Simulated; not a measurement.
# As2Mn2O7, PBE: a self-consistent calculation at fixed positions

Program: an electronic-structure code (development build), plane waves with its own PAW datasets. The cell is strained, with displaced atoms. It was generated, and needn't be a real material.

## Input

Lengths are in Å, energies in eV and positions fractional. Keys for the starting density, mixing and convergence are left out.

```yaml
crystal:
  lattice:
    - [3.313266, 4.315736, 0.091102]
    - [3.356811, -4.349281, 0.009761]
    - [0.975407, -0.048757, -4.538301]
  atoms:
    - { symbol: As, position: [0.767477, 0.779651, 0.387598] }
    - { symbol: As, position: [0.232693, 0.224663, 0.590254] }
    - { symbol: Mn, position: [0.706873, 0.329766, 0.000309] }
    - { symbol: Mn, position: [0.312467, 0.688088, 0.0001] }
    - { symbol: O, position: [0.604671, 0.626036, 0.717334] }
    - { symbol: O, position: [0.394618, 0.400371, 0.271785] }
    - { symbol: O, position: [0.995128, 0.988702, 0.511935] }
    - { symbol: O, position: [0.616062, 0.934168, 0.213222] }
    - { symbol: O, position: [0.088607, 0.398235, 0.795886] }
    - { symbol: O, position: [0.395112, 0.083881, 0.774061] }
    - { symbol: O, position: [0.931716, 0.617771, 0.205252] }
kpoints:
  mp_grid: { grid: [4, 4, 4], shift: [0.5, 0.0, 0.0] }
magnetization:
  spin_polarized: false
scf:
  occupations: { method: fermi_dirac }
  lower_state_search: "off"
hamiltonian:
  pseudopotentials: { kind: paw }
  xc: pbe
basis:
  ecutwfc: 420
```

## Result

- Free energy: -21472.2640 eV per cell, -1952.0240 eV per atom (its zero depends on the PAW datasets)
- Energy extrapolated to zero smearing: -21472.0367 eV per cell
- Valence electrons: 102
- k-points at the start of the run: 32
- Spin: not polarised

Electrons near each atom are the smooth valence density's integral over a sphere (radii in Å: As 1.40, Mn 1.40, O 0.95). The spheres may overlap, only waves up to 11 Å⁻¹ are summed, and the values aren't ionic charges.

| Atom | Electrons |
|---|---|
| As 1 | 17.65 |
| As 2 | 17.31 |
| Mn 3 | 14.25 |
| Mn 4 | 14.39 |
| O 5 | 5.81 |
| O 6 | 5.82 |
| O 7 | 6.01 |
| O 8 | 5.96 |
| O 9 | 5.76 |
| O 10 | 5.92 |
| O 11 | 5.81 |

Long-wave Fourier components of the smooth valence density, as its integral over the cell times exp(-iG·r), in electrons:

| h k l | d, Å | Re | Im |
|---|---|---|---|
| 0 1 0 | 5.236 | -8.37 | 1.52 |
| 1 0 0 | 5.206 | -7.66 | 0.34 |
| 0 0 1 | 4.552 | 3.55 | -0.90 |
| 1 -1 0 | 4.332 | 13.5 | 1.03 |
| 0 1 1 | 3.762 | -0.14 | 1.06 |
| 1 0 1 | 3.701 | 5.68 | 0.82 |
| 1 1 0 | 3.271 | -10.1 | -0.01 |
| 1 0 -1 | 3.206 | -27.6 | 1.33 |
| 0 1 -1 | 3.181 | -31.5 | 0.79 |
| 1 -1 -1 | 3.168 | -39.6 | 0.87 |
| 1 -1 1 | 3.108 | -38.2 | -0.24 |
| 1 1 1 | 2.942 | 41.5 | -1.84 |
| 1 -2 0 | 2.648 | 18.6 | -0.45 |
| 2 -1 0 | 2.636 | 13.8 | -1.80 |

This state isn't known to be the ground state.
